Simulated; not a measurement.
# La4Ge4, r2SCAN0: a self-consistent calculation at fixed positions

Program: an electronic-structure code (development build), plane waves with its own PAW datasets. The cell is a known structure type with other elements put in, at an estimated volume. It was generated, and needn't be a real material.

## Input

Lengths are in Å, energies in eV and positions fractional. Keys for the starting density, mixing and convergence are left out.

```yaml
crystal:
  lattice:
    - [7.375152, 0.0, 0.0]
    - [0.0, 6.81309, 0.0]
    - [0.0, 0.0, 4.101758]
  atoms:
    - { symbol: La, position: [0.166, 0.005, 0.25] }
    - { symbol: La, position: [0.834, 0.995, 0.75] }
    - { symbol: La, position: [0.666, 0.495, 0.75] }
    - { symbol: La, position: [0.334, 0.505, 0.25] }
    - { symbol: Ge, position: [0.575, 0.19, 0.25] }
    - { symbol: Ge, position: [0.425, 0.81, 0.75] }
    - { symbol: Ge, position: [0.075, 0.31, 0.75] }
    - { symbol: Ge, position: [0.925, 0.69, 0.25] }
kpoints:
  mp_grid: { grid: [1, 2, 3], shift: [0, 0, 0] }
magnetization:
  spin_polarized: false
scf:
  occupations: { method: fermi_dirac }
hamiltonian:
  pseudopotentials: { kind: paw }
  xc: r2scan0
basis:
  ecutwfc: 500
```

## Result

The hybrid ran on the mesh above. Its free energy and density were then corrected to a 3×3×5 mesh, by adding the change that an r2SCAN run showed between the two meshes.

- Free energy: -42266.4816 eV per cell, -5283.3102 eV per atom (its zero depends on the PAW datasets)
- Valence electrons: 100
- k-points at the start of the run: 4
- Spin: not polarised

Electrons near each atom are the smooth valence density's integral over a sphere (radii in Å: La 1.40, Ge 1.40). The spheres may overlap, only waves up to 11 Å⁻¹ are summed, and the values aren't ionic charges.

| Atom | Electrons |
|---|---|
| La 1 | 8.36 |
| La 2 | 8.36 |
| La 3 | 8.36 |
| La 4 | 8.36 |
| Ge 5 | 13.05 |
| Ge 6 | 13.05 |
| Ge 7 | 13.05 |
| Ge 8 | 13.05 |

Long-wave Fourier components of the smooth valence density, as its integral over the cell times exp(-iG·r), in electrons:

| h k l | d, Å | Re | Im |
|---|---|---|---|
| 1 1 0 | 5.005 | -1.23 | 0.00 |
| 1 -1 0 | 5.005 | -1.23 | 0.00 |
| 2 0 0 | 3.688 | 14.9 | 0.00 |
| 1 0 1 | 3.585 | 1.62 | 0.00 |
| 1 0 -1 | 3.585 | -1.62 | 0.00 |
| 0 2 0 | 3.406 | -11.3 | 0.00 |
| 2 1 0 | 3.243 | -30.9 | 0.00 |
| 2 -1 0 | 3.243 | 30.9 | 0.00 |
| 1 1 1 | 3.172 | 33.1 | 0.00 |
| 1 1 -1 | 3.172 | -33.1 | 0.00 |
| 1 -1 1 | 3.172 | -33.1 | 0.00 |
| 1 -1 -1 | 3.172 | 33.1 | 0.00 |
| 1 2 0 | 3.093 | 11.3 | 0.00 |
| 1 -2 0 | 3.093 | -11.3 | 0.00 |

This state isn't known to be the ground state.
